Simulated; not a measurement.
# Na4O8Ga4, r2SCAN: a self-consistent calculation at fixed positions

Program: an electronic-structure code (development build), plane waves with its own PAW datasets. The cell is strained, with displaced atoms. It was generated, and needn't be a real material.

## Input

Lengths are in Å, energies in eV and positions fractional. Keys for the starting density, mixing and convergence are left out.

```yaml
crystal:
  lattice:
    - [5.571662, -0.005451, 0.02361]
    - [-0.007144, 7.393734, -0.016787]
    - [0.022751, -0.012342, 5.292692]
  atoms:
    - { symbol: Na, position: [0.556151, 0.881983, 0.009635] }
    - { symbol: Na, position: [0.434972, 0.124927, 0.514564] }
    - { symbol: Na, position: [0.935745, 0.379357, 0.515453] }
    - { symbol: Na, position: [0.064513, 0.63844, 0.998915] }
    - { symbol: O, position: [0.375486, 0.172587, 0.074282] }
    - { symbol: O, position: [0.61511, 0.83335, 0.588277] }
    - { symbol: O, position: [0.11697, 0.66744, 0.583477] }
    - { symbol: O, position: [0.886441, 0.329509, 0.098512] }
    - { symbol: O, position: [0.961688, 0.920358, 0.149433] }
    - { symbol: O, position: [0.030707, 0.090758, 0.681433] }
    - { symbol: O, position: [0.535273, 0.421877, 0.660391] }
    - { symbol: O, position: [0.466778, 0.580372, 0.169351] }
    - { symbol: Ga, position: [0.058155, 0.130068, 0.005195] }
    - { symbol: Ga, position: [0.924654, 0.882805, 0.496803] }
    - { symbol: Ga, position: [0.434322, 0.623525, 0.510559] }
    - { symbol: Ga, position: [0.553748, 0.372566, 0.998102] }
kpoints:
  mp_grid: { grid: [3, 3, 4], shift: [0.5, 0.0, 0.0] }
magnetization:
  spin_polarized: false
scf:
  occupations: { method: fermi_dirac }
  lower_state_search: "off"
hamiltonian:
  pseudopotentials: { kind: paw }
  xc: r2scan
basis:
  ecutwfc: 500
```

## Result

- Free energy: -25675.6578 eV per cell, -1604.7286 eV per atom (its zero depends on the PAW datasets)
- Energy extrapolated to zero smearing: -25675.6578 eV per cell
- Valence electrons: 136
- k-points at the start of the run: 19
- Spin: not polarised

Electrons near each atom are the smooth valence density's integral over a sphere (radii in Å: Na 1.40, O 0.95, Ga 1.40). The spheres may overlap, only waves up to 11 Å⁻¹ are summed, and the values aren't ionic charges.

| Atom | Electrons |
|---|---|
| Na 1 | 8.35 |
| Na 2 | 8.32 |
| Na 3 | 8.40 |
| Na 4 | 8.37 |
| O 5 | 5.79 |
| O 6 | 5.76 |
| O 7 | 5.73 |
| O 8 | 5.74 |
| O 9 | 5.77 |
| O 10 | 5.80 |
| O 11 | 5.80 |
| O 12 | 5.77 |
| Ga 13 | 13.78 |
| Ga 14 | 12.95 |
| Ga 15 | 13.41 |
| Ga 16 | 13.21 |

Long-wave Fourier components of the smooth valence density, as the integral over the cell of the density times exp(-iG·r), in electrons:

| h k l | d, Å | Re | Im |
|---|---|---|---|
| 0 1 0 | 7.394 | 0.49 | -0.96 |
| 1 0 0 | 5.572 | -0.28 | -0.10 |
| 0 0 1 | 5.293 | 0.76 | 1.72 |
| 1 -1 0 | 4.454 | 18.8 | 1.96 |
| 1 1 0 | 4.446 | 18.1 | 0.90 |
| 0 1 -1 | 4.313 | 1.53 | -18.4 |
| 0 1 1 | 4.294 | 1.93 | -19.4 |
| 1 0 1 | 3.854 | 1.59 | -2.24 |
| 1 0 -1 | 3.821 | 0.34 | -0.80 |
| 0 2 0 | 3.697 | -0.32 | -0.30 |
| 1 -1 1 | 3.424 | 1.33 | -7.93 |
| 1 1 1 | 3.411 | 0.72 | -5.82 |
| 1 1 -1 | 3.397 | 0.76 | -5.38 |
| 1 -1 -1 | 3.392 | 0.55 | -6.95 |

This state isn't known to be the ground state.
